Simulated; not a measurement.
# Pd2SnTm, r2SCAN: a self-consistent calculation at fixed positions

Program: an electronic-structure code (development build), plane waves with its own PAW datasets. The cell is a slab in vacuum. It was generated, and needn't be a real material.

## Input

Lengths are in Å, energies in eV and positions fractional. Keys for the starting density, mixing and convergence are left out.

```yaml
crystal:
  lattice:
    - [4.574013, 0.0, 0.0]
    - [2.238241, 4.134199, 0.0]
    - [0.0, 0.0, 12.772125]
  atoms:
    - { symbol: Pd, position: [0.406953, 0.432038, 0.181546] }
    - { symbol: Pd, position: [0.766097, 0.726491, 0.008168] }
    - { symbol: Sn, position: [0.137346, 0.001644, 0.113757] }
    - { symbol: Tm, position: [0.813064, 0.747095, 0.268563] }
kpoints:
  mp_grid: { grid: [5, 4, 1], shift: [0.0, 0.0, 0.0] }
magnetization:
  spin_polarized: false
scf:
  occupations: { method: methfessel_paxton, width: 0.0191 }
  lower_state_search: standard
hamiltonian:
  pseudopotentials: { kind: paw }
  xc: r2scan
basis:
  ecutwfc: 500
```

## Result

- Free energy: -32931.1254 eV per cell, -8232.7813 eV per atom (its zero depends on the PAW datasets)
- Energy extrapolated to zero smearing: -32931.1249 eV per cell
- Valence electrons: 73
- k-points at the start of the run: 11
- Spin: not polarised

Electrons near each atom are the smooth valence density's integral over a sphere (radii in Å: Pd 1.40, Sn 1.40, Tm 1.40). The spheres may overlap, only waves up to 11 Å⁻¹ are summed, and the values aren't ionic charges.

| Atom | Electrons |
|---|---|
| Pd 1 | 17.37 |
| Pd 2 | 17.03 |
| Sn 3 | 12.24 |
| Tm 4 | 20.85 |

Long-wave Fourier components of the smooth valence density, as its integral over the cell times exp(-iG·r), in electrons:

| h k l | d, Å | Re | Im |
|---|---|---|---|
| 0 0 1 | 12.772 | 32.6 | -47.9 |
| 0 0 2 | 6.386 | -13.0 | -21.4 |
| 0 0 3 | 4.257 | 1.12 | 10.7 |
| 0 1 0 | 4.134 | -5.22 | 26.2 |
| 1 0 0 | 4.022 | 3.12 | 15.1 |
| 1 1 0 | 3.982 | -16.7 | 10.3 |
| 0 1 1 | 3.933 | 13.5 | 14.7 |
| 0 1 -1 | 3.933 | -13.0 | 3.73 |
| 1 0 1 | 3.837 | 5.85 | 2.43 |
| 1 0 -1 | 3.837 | -4.52 | 3.65 |
| 1 1 1 | 3.802 | 8.07 | 4.20 |
| 1 1 -1 | 3.802 | -16.2 | -8.49 |
| 0 1 2 | 3.470 | 0.90 | -0.37 |
| 0 1 -2 | 3.470 | 14.0 | -0.39 |

This state isn't known to be the ground state.
